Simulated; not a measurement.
# Cd2C2O6, r2SCAN: a self-consistent calculation at fixed positions

Program: an electronic-structure code (development build), plane waves with its own PAW datasets. The cell is a slab in vacuum. It was generated, and needn't be a real material.

## Input

Lengths are in Å, energies in eV and positions fractional. Keys for the starting density, mixing and convergence are left out.

```yaml
crystal:
  lattice:
    - [6.32978, 0.0, 0.0]
    - [-0.108831, 5.093508, 0.0]
    - [0.0, 0.0, 14.700327]
  atoms:
    - { symbol: Cd, position: [0.866398, 0.176081, 0.101387] }
    - { symbol: Cd, position: [0.361917, 0.671879, 0.097186] }
    - { symbol: C, position: [0.439418, 0.142546, 0.232983] }
    - { symbol: C, position: [0.936008, 0.654467, 0.231168] }
    - { symbol: O, position: [0.438017, 0.42566, 0.230158] }
    - { symbol: O, position: [0.706637, 0.558696, 0.03315] }
    - { symbol: O, position: [0.541722, 0.044007, 0.160458] }
    - { symbol: O, position: [0.942912, 0.392136, 0.229346] }
    - { symbol: O, position: [0.033567, 0.803516, 0.164668] }
    - { symbol: O, position: [0.196778, 0.310122, 0.035441] }
kpoints:
  mp_grid: { grid: [3, 4, 1], shift: [0.5, 0.5, 0.0] }
magnetization:
  spin_polarized: false
scf:
  occupations: { method: fermi_dirac }
  lower_state_search: "off"
hamiltonian:
  pseudopotentials: { kind: paw }
  xc: r2scan
basis:
  ecutwfc: 500
```

## Result

- Free energy: -20434.9607 eV per cell, -2043.4961 eV per atom (its zero depends on the PAW datasets)
- Energy extrapolated to zero smearing: -20434.7773 eV per cell
- Valence electrons: 84
- k-points at the start of the run: 6
- Spin: not polarised

Electrons near each atom are the smooth valence density's integral over a sphere (radii in Å: Cd 1.40, C 1.06, O 0.95). The spheres may overlap, only waves up to 11 Å⁻¹ are summed, and the values aren't ionic charges.

| Atom | Electrons |
|---|---|
| Cd 1 | 18.46 |
| Cd 2 | 18.43 |
| C 3 | 4.19 |
| C 4 | 4.39 |
| O 5 | 5.61 |
| O 6 | 5.31 |
| O 7 | 5.78 |
| O 8 | 5.74 |
| O 9 | 5.73 |
| O 10 | 5.34 |

Long-wave Fourier components of the smooth valence density, as the integral over the cell of the density times exp(-iG·r), in electrons:

| h k l | d, Å | Re | Im |
|---|---|---|---|
| 0 0 1 | 14.700 | 51.9 | -54.8 |
| 0 0 2 | 7.350 | -0.94 | -54.1 |
| 1 0 0 | 6.328 | 0.75 | -0.09 |
| 1 0 1 | 5.813 | 0.55 | -0.79 |
| 1 0 -1 | 5.813 | 0.32 | 0.48 |
| 0 1 0 | 5.093 | -9.65 | -5.55 |
| 0 0 3 | 4.900 | -17.8 | -23.7 |
| 0 1 1 | 4.813 | -8.66 | 2.49 |
| 0 1 -1 | 4.813 | -1.31 | -6.32 |
| 1 0 2 | 4.796 | -0.25 | -1.24 |
| 1 0 -2 | 4.796 | -0.49 | 0.25 |
| 0 1 2 | 4.186 | -1.65 | 0.71 |
| 0 1 -2 | 4.186 | -1.52 | 2.26 |
| 1 -1 0 | 4.010 | -9.78 | 19.2 |

This state isn't known to be the ground state.
